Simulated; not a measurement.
# CuI, a composed functional: a self-consistent calculation at fixed positions

Program: an electronic-structure code (development build), plane waves with its own PAW datasets. The cell is a known structure type with other elements put in, then strained and with its atoms displaced. It was generated, and needn't be a real material.

## Input

Lengths are in Å, energies in eV and positions fractional. Keys for the starting density, mixing and convergence are left out.

```yaml
crystal:
  lattice:
    - [-0.016813, 2.929546, 2.86211]
    - [2.974372, -0.016311, 2.861608]
    - [2.890745, 2.845417, 0.067316]
  atoms:
    - { symbol: Cu, position: [0.08506, 0.020362, 0.92076] }
    - { symbol: I, position: [0.23631, 0.263669, 0.17142] }
kpoints:
  mp_grid: { grid: [5, 5, 6], shift: [0.5, 0.5, 0.0] }
magnetization:
  spin_polarized: false
scf:
  occupations: { method: gaussian, width: 0.0619 }
  lower_state_search: "off"
hamiltonian:
  pseudopotentials: { kind: paw }
  xc: { exchange: { rpbe: 0.38, b88: 0.62 }, correlation: pbe }
basis:
  ecutwfc: 420
```

## Result

- Free energy: -14162.0006 eV per cell, -7081.0003 eV per atom (its zero depends on the PAW datasets)
- Energy extrapolated to zero smearing: -14162.0006 eV per cell
- Valence electrons: 36
- k-points at the start of the run: 76
- Spin: not polarised

Electrons near each atom are the smooth valence density's integral over a sphere (radii in Å: Cu 1.40, I 1.40). The spheres may overlap, only waves up to 11 Å⁻¹ are summed, and the values aren't ionic charges.

| Atom | Electrons |
|---|---|
| Cu 1 | 18.90 |
| I 2 | 15.42 |

Long-wave Fourier components of the smooth valence density, as its integral over the cell times exp(-iG·r), in electrons:

| h k l | d, Å | Re | Im |
|---|---|---|---|
| 1 0 0 | 3.371 | 14.1 | -18.8 |
| 0 1 0 | 3.369 | 14.2 | -13.0 |
| 1 1 1 | 3.348 | 9.82 | 7.18 |
| 0 0 1 | 3.244 | 18.4 | -2.28 |
| 0 1 1 | 2.939 | 4.36 | 1.26 |
| 1 0 1 | 2.894 | 6.14 | -5.92 |
| 1 1 0 | 2.827 | 1.58 | -8.76 |
| 1 -1 0 | 2.099 | 17.7 | -3.53 |
| 1 2 1 | 2.062 | 17.4 | -0.75 |
| 2 1 1 | 2.047 | 14.5 | -3.88 |
| 1 1 2 | 2.027 | 14.5 | 9.24 |
| 1 0 -1 | 2.014 | 11.9 | -12.5 |
| 0 1 -1 | 1.998 | 14.6 | -10.2 |
| 0 2 1 | 1.788 | 8.30 | 7.71 |

This state isn't known to be the ground state.
